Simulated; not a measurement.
# BrC2Sc, HSE06 with spin-orbit coupling: a self-consistent calculation at fixed positions

Program: an electronic-structure code (development build), plane waves with its own PAW datasets. The cell is a known structure type with other elements put in, then strained and with its atoms displaced. It was generated, and needn't be a real material.

## Input

Lengths are in Å, energies in eV and positions fractional. Keys for the starting density, mixing and convergence are left out.

```yaml
crystal:
  lattice:
    - [-3.754819, -0.052772, -0.020065]
    - [-0.016356, -2.342733, 3.167663]
    - [0.050352, 2.453898, 3.250603]
  atoms:
    - { symbol: Br, position: [0.981596, 0.012156, 0.982648] }
    - { symbol: C, position: [0.488814, 0.145688, 0.452987] }
    - { symbol: C, position: [0.510185, 0.450804, 0.143611] }
    - { symbol: Sc, position: [0.509314, 0.628284, 0.628315] }
kpoints:
  mp_grid: { grid: [3, 3, 3], shift: [0, 0, 0] }
magnetization:
  noncollinear: true
  spin_orbit: true
scf:
  occupations: { method: fermi_dirac }
hamiltonian:
  pseudopotentials: { kind: paw_fr }
  xc: hse06
basis:
  ecutwfc: 420
```

## Result

The hybrid ran on the mesh above. Its free energy and density were then corrected to a 5×5×5 mesh, by adding the change that a PBE run showed between the two meshes.

- Free energy: -5418.4765 eV per cell, -1354.6191 eV per atom (its zero depends on the PAW datasets)
- Valence electrons: 26
- k-points at the start of the run: 14
- Spin: spinor wavefunctions, with every site's spin moment under 0.01 μB

Electrons near each atom are the smooth valence density's integral over a sphere (radii in Å: Br 1.40, C 1.06, Sc 1.40). The spheres may overlap, only waves up to 11 Å⁻¹ are summed, and the values aren't ionic charges.

| Atom | Electrons |
|---|---|
| Br 1 | 6.11 |
| C 2 | 4.00 |
| C 3 | 3.93 |
| Sc 4 | 10.09 |

Long-wave Fourier components of the smooth valence density, as its integral over the cell times exp(-iG·r), in electrons:

| h k l | d, Å | Re | Im |
|---|---|---|---|
| 0 0 1 | 3.905 | -2.05 | 2.78 |
| 0 1 0 | 3.778 | -2.04 | 1.88 |
| 1 0 0 | 3.754 | -9.31 | 0.87 |
| 0 1 1 | 3.208 | -1.34 | -3.50 |
| 1 0 -1 | 2.745 | 7.34 | 2.04 |
| 1 1 0 | 2.684 | 6.57 | -2.32 |
| 1 0 1 | 2.668 | 6.65 | -1.53 |
| 1 -1 0 | 2.642 | 7.05 | 1.91 |
| 1 -1 -1 | 2.450 | 4.65 | -3.11 |
| 1 1 1 | 2.427 | 5.18 | 3.47 |
| 0 1 -1 | 2.397 | 5.40 | -0.26 |
| 1 1 -1 | 2.046 | -2.30 | 0.18 |
| 1 -1 1 | 1.995 | -2.60 | 0.49 |
| 0 1 2 | 1.978 | 4.65 | 3.41 |

This state isn't known to be the ground state.
